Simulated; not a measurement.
# B7Os6Sc2, a composed functional: a self-consistent calculation at fixed positions

Program: an electronic-structure code (development build), plane waves with its own PAW datasets. The cell is a crystal's, with a point defect. It was generated, and needn't be a real material.

## Input

Lengths are in Å, energies in eV and positions fractional. Keys for the starting density, mixing and convergence are left out.

```yaml
crystal:
  lattice:
    - [2.8548, 0.002458, 0.001838]
    - [1.422486, -5.70333, 0.006332]
    - [-0.006117, 0.009011, -9.468897]
  atoms:
    - { symbol: B, position: [0.482203, 0.698179, 0.74428] }
    - { symbol: Os, position: [0.239009, 0.567759, 0.390918] }
    - { symbol: Os, position: [0.865418, 0.394413, 0.901489] }
    - { symbol: Os, position: [0.743641, 0.398017, 0.594228] }
    - { symbol: Os, position: [0.206198, 0.567764, 0.105866] }
    - { symbol: B, position: [0.423299, 0.25847, 0.71523] }
    - { symbol: B, position: [0.647787, 0.650002, 0.247165] }
    - { symbol: Sc, position: [0.572128, 0.992651, 0.986301] }
    - { symbol: Sc, position: [0.576237, 0.974366, 0.48775] }
    - { symbol: B, position: [0.203002, 0.673645, 0.905462] }
    - { symbol: B, position: [0.853494, 0.314657, 0.376458] }
    - { symbol: B, position: [0.898399, 0.295793, 0.097686] }
    - { symbol: B, position: [0.179172, 0.705206, 0.617138] }
    - { symbol: Os, position: [0.016527, 0.966893, 0.732008] }
    - { symbol: Os, position: [0.92249, 0.033709, 0.245223] }
kpoints:
  mp_grid: { grid: [6, 3, 2], shift: [0.5, 0.5, 0.0] }
magnetization:
  spin_polarized: false
scf:
  occupations: { method: fermi_dirac }
  lower_state_search: "off"
hamiltonian:
  pseudopotentials: { kind: paw }
  xc:
    exchange: { pbe: { weight: 1.0, kappa: 1.294, mu: 0.2537 } }
    correlation: { pbe: { weight: 1.0, beta: 0.0351 } }
basis:
  ecutwfc: 420
```

## Result

- Free energy: -74258.1429 eV per cell, -4950.5429 eV per atom (its zero depends on the PAW datasets)
- Energy extrapolated to zero smearing: -74258.0450 eV per cell
- Valence electrons: 139
- k-points at the start of the run: 18
- Spin: not polarised

Electrons near each atom are the smooth valence density's integral over a sphere (radii in Å: B 1.15, Os 1.40, Sc 1.40). The spheres may overlap, only waves up to 11 Å⁻¹ are summed, and the values aren't ionic charges.

| Atom | Electrons |
|---|---|
| B 1 | 4.10 |
| Os 2 | 15.91 |
| Os 3 | 15.65 |
| Os 4 | 15.93 |
| Os 5 | 15.92 |
| B 6 | 3.83 |
| B 7 | 3.80 |
| Sc 8 | 10.07 |
| Sc 9 | 10.16 |
| B 10 | 3.59 |
| B 11 | 3.61 |
| B 12 | 3.70 |
| B 13 | 4.05 |
| Os 14 | 16.03 |
| Os 15 | 15.23 |

Long-wave Fourier components of the smooth valence density, as its integral over the cell times exp(-iG·r), in electrons:

| h k l | d, Å | Re | Im |
|---|---|---|---|
| 0 0 1 | 9.469 | -1.41 | 0.85 |
| 0 1 0 | 5.705 | -7.06 | -1.68 |
| 0 1 -1 | 4.890 | -7.78 | -4.64 |
| 0 1 1 | 4.882 | 5.63 | 2.28 |
| 0 0 2 | 4.734 | 1.83 | -1.67 |
| 0 1 -2 | 3.647 | -15.6 | -1.31 |
| 0 1 2 | 3.640 | -15.3 | -3.56 |
| 0 0 3 | 3.156 | 4.47 | 1.06 |
| 0 2 0 | 2.852 | 36.8 | 4.07 |
| 1 0 0 | 2.771 | 12.8 | 6.20 |
| 1 1 0 | 2.768 | 17.1 | 6.98 |
| 0 1 -3 | 2.764 | -13.0 | -0.93 |
| 0 1 3 | 2.760 | 16.4 | 0.96 |
| 0 2 -1 | 2.732 | 21.6 | 3.41 |

This state isn't known to be the ground state.
